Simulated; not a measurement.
# B11Cl4Sn8, RPBE: a self-consistent calculation at fixed positions

Program: an electronic-structure code (development build), plane waves with its own PAW datasets. The cell is a crystal's, with a point defect. It was generated, and needn't be a real material.

## Input

Lengths are in Å, energies in eV and positions fractional. Keys for the starting density, mixing and convergence are left out.

```yaml
crystal:
  lattice:
    - [-0.244149, 8.001461, -0.112567]
    - [6.178308, -2.188909, 0.033201]
    - [-0.129074, 4.120997, -8.822483]
  atoms:
    - { symbol: B, position: [0.385921, 0.425321, 0.469169] }
    - { symbol: B, position: [0.401799, 0.569043, 0.967549] }
    - { symbol: B, position: [0.894114, 0.590437, 0.970035] }
    - { symbol: B, position: [0.087777, 0.420743, 0.051973] }
    - { symbol: B, position: [0.61702, 0.48115, 0.034097] }
    - { symbol: B, position: [0.129129, 0.574608, 0.535186] }
    - { symbol: B, position: [0.590263, 0.546871, 0.538507] }
    - { symbol: Cl, position: [0.127442, 0.061916, 0.761118] }
    - { symbol: Cl, position: [0.648576, 0.018767, 0.731963] }
    - { symbol: Cl, position: [0.372261, 0.972586, 0.236128] }
    - { symbol: Cl, position: [0.870749, 0.958625, 0.227527] }
    - { symbol: B, position: [0.259762, 0.560568, 0.770106] }
    - { symbol: B, position: [0.765392, 0.57777, 0.747133] }
    - { symbol: B, position: [0.232288, 0.455934, 0.246286] }
    - { symbol: B, position: [0.713946, 0.419598, 0.246406] }
    - { symbol: Sn, position: [0.374674, 0.70797, 0.584759] }
    - { symbol: Sn, position: [0.870442, 0.717472, 0.568054] }
    - { symbol: Sn, position: [0.301022, 0.293551, 0.06163] }
    - { symbol: Sn, position: [0.777195, 0.263758, 0.075333] }
    - { symbol: Sn, position: [0.198113, 0.724941, 0.942704] }
    - { symbol: Sn, position: [0.766888, 0.770298, 0.92324] }
    - { symbol: Sn, position: [0.105757, 0.302566, 0.415625] }
    - { symbol: Sn, position: [0.61188, 0.282117, 0.420809] }
kpoints:
  mp_grid: { grid: [3, 3, 2], shift: [0.0, 0.0, 0.0] }
magnetization:
  spin_polarized: false
scf:
  occupations: { method: fermi_dirac }
  lower_state_search: "off"
hamiltonian:
  pseudopotentials: { kind: paw }
  xc: rpbe
basis:
  ecutwfc: 420
```

## Result

- Free energy: -54272.5379 eV per cell, -2359.6756 eV per atom (its zero depends on the PAW datasets)
- Energy extrapolated to zero smearing: -54272.3809 eV per cell
- Valence electrons: 173
- k-points at the start of the run: 10
- Spin: not polarised

Electrons near each atom are the smooth valence density's integral over a sphere (radii in Å: B 1.15, Cl 1.28, Sn 1.40). The spheres may overlap, only waves up to 11 Å⁻¹ are summed, and the values aren't ionic charges.

| Atom | Electrons |
|---|---|
| B 1 | 2.88 |
| B 2 | 2.79 |
| B 3 | 2.96 |
| B 4 | 2.74 |
| B 5 | 2.81 |
| B 6 | 2.82 |
| B 7 | 3.01 |
| Cl 8 | 6.18 |
| Cl 9 | 6.17 |
| Cl 10 | 6.17 |
| Cl 11 | 6.17 |
| B 12 | 3.20 |
| B 13 | 3.11 |
| B 14 | 3.29 |
| B 15 | 3.52 |
| Sn 16 | 13.06 |
| Sn 17 | 12.67 |
| Sn 18 | 13.00 |
| Sn 19 | 12.87 |
| Sn 20 | 12.94 |
| Sn 21 | 12.87 |
| Sn 22 | 12.96 |
| Sn 23 | 13.06 |

Long-wave Fourier components of the smooth valence density, as its integral over the cell times exp(-iG·r), in electrons:

| h k l | d, Å | Re | Im |
|---|---|---|---|
| 0 0 1 | 8.764 | 5.84 | -0.69 |
| 1 0 1 | 6.928 | 5.52 | 2.66 |
| 1 0 0 | 6.800 | 1.76 | 0.47 |
| 0 1 0 | 6.109 | -17.9 | 1.86 |
| 1 -1 1 | 5.615 | -1.59 | 1.42 |
| 1 -1 0 | 5.545 | 3.82 | 2.53 |
| 0 1 -1 | 5.012 | 42.8 | -1.52 |
| 0 1 1 | 5.011 | -34.1 | 1.99 |
| 1 0 2 | 4.658 | 2.13 | 3.27 |
| 1 0 -1 | 4.543 | 5.82 | -1.52 |
| 0 0 2 | 4.382 | 34.4 | -3.55 |
| 1 -1 2 | 4.190 | 4.11 | 0.20 |
| 1 -1 -1 | 4.104 | 1.38 | -5.73 |
| 1 1 1 | 3.967 | -0.32 | 2.89 |

This state isn't known to be the ground state.
